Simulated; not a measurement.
# Cu4Ge4Er3F6K2Ir, PBE: a self-consistent calculation at fixed positions

Program: an electronic-structure code (development build), plane waves with its own PAW datasets. The cell is a stack of two films. It was generated, and needn't be a real material.

## Input

Lengths are in Å, energies in eV and positions fractional. Keys for the starting density, mixing and convergence are left out.

```yaml
crystal:
  lattice:
    - [4.29462, 0.108143, -0.139029]
    - [-0.152255, -6.280488, -0.058608]
    - [-0.387, 0.115874, 13.201534]
  atoms:
    - { symbol: Cu, position: [0.989441, 0.19386, 0.455109] }
    - { symbol: Cu, position: [0.567212, 0.289999, 0.272572] }
    - { symbol: Cu, position: [0.058259, 0.802193, 0.448353] }
    - { symbol: Cu, position: [0.537595, 0.653805, 0.26699] }
    - { symbol: Ge, position: [0.519685, 0.175911, 0.068581] }
    - { symbol: Ge, position: [0.499901, 0.774186, 0.08475] }
    - { symbol: Ge, position: [0.035488, 0.494785, 0.300874] }
    - { symbol: Ge, position: [0.539105, 0.966678, 0.389164] }
    - { symbol: Er, position: [0.990364, 0.510325, 0.085315] }
    - { symbol: Er, position: [0.03423, 0.991637, 0.237139] }
    - { symbol: Er, position: [0.547717, 0.470674, 0.4906] }
    - { symbol: F, position: [0.403564, 0.849749, 0.962885] }
    - { symbol: F, position: [0.409003, 0.343424, 0.957989] }
    - { symbol: F, position: [0.416833, 0.11316, 0.759991] }
    - { symbol: F, position: [0.979632, 0.360528, 0.840417] }
    - { symbol: F, position: [0.987106, 0.605476, 0.615315] }
    - { symbol: F, position: [0.917337, 0.850578, 0.83867] }
    - { symbol: K, position: [0.88025, 0.117893, 0.638222] }
    - { symbol: K, position: [0.468507, 0.585514, 0.749685] }
    - { symbol: Ir, position: [0.164286, 0.089918, 0.898947] }
kpoints:
  mp_grid: { grid: [4, 3, 2], shift: [0.5, 0.0, 0.5] }
magnetization:
  spin_polarized: false
scf:
  occupations: { method: fermi_dirac }
  lower_state_search: "off"
hamiltonian:
  pseudopotentials: { kind: paw }
  xc: pbe
basis:
  ecutwfc: 420
```

## Result

- Free energy: -99800.5153 eV per cell, -4990.0258 eV per atom (its zero depends on the PAW datasets)
- Energy extrapolated to zero smearing: -99799.6351 eV per cell
- Valence electrons: 275
- k-points at the start of the run: 12
- Spin: not polarised

Electrons near each atom are the smooth valence density's integral over a sphere (radii in Å: Cu 1.40, Ge 1.40, Er 1.40, F 0.96, K 1.40, Ir 1.40). The spheres may overlap, only waves up to 11 Å⁻¹ are summed, and the values aren't ionic charges.

| Atom | Electrons |
|---|---|
| Cu 1 | 18.62 |
| Cu 2 | 18.73 |
| Cu 3 | 18.51 |
| Cu 4 | 18.82 |
| Ge 5 | 13.21 |
| Ge 6 | 13.81 |
| Ge 7 | 13.14 |
| Ge 8 | 13.12 |
| Er 9 | 20.10 |
| Er 10 | 20.04 |
| Er 11 | 20.01 |
| F 12 | 6.84 |
| F 13 | 6.78 |
| F 14 | 6.66 |
| F 15 | 6.67 |
| F 16 | 6.64 |
| F 17 | 6.72 |
| K 18 | 7.92 |
| K 19 | 7.81 |
| Ir 20 | 16.11 |

Long-wave Fourier components of the smooth valence density, as its integral over the cell times exp(-iG·r), in electrons:

| h k l | d, Å | Re | Im |
|---|---|---|---|
| 0 0 1 | 13.180 | -8.42 | -64.6 |
| 0 0 2 | 6.590 | 6.08 | 29.7 |
| 0 1 0 | 6.274 | -3.15 | -9.60 |
| 0 1 -1 | 5.710 | -2.57 | -11.6 |
| 0 1 1 | 5.620 | 14.8 | 7.50 |
| 0 1 -2 | 4.591 | -11.2 | -26.7 |
| 0 1 2 | 4.498 | 6.85 | 20.4 |
| 0 0 3 | 4.393 | -12.4 | -7.37 |
| 1 0 0 | 4.285 | 3.26 | -3.29 |
| 1 0 -1 | 4.152 | -26.6 | -28.5 |
| 1 0 1 | 4.002 | -3.91 | -6.82 |
| 1 0 -2 | 3.699 | -6.35 | -13.1 |
| 0 1 -3 | 3.634 | -13.6 | 0.20 |
| 1 -1 0 | 3.624 | 8.78 | -14.2 |

This state isn't known to be the ground state.
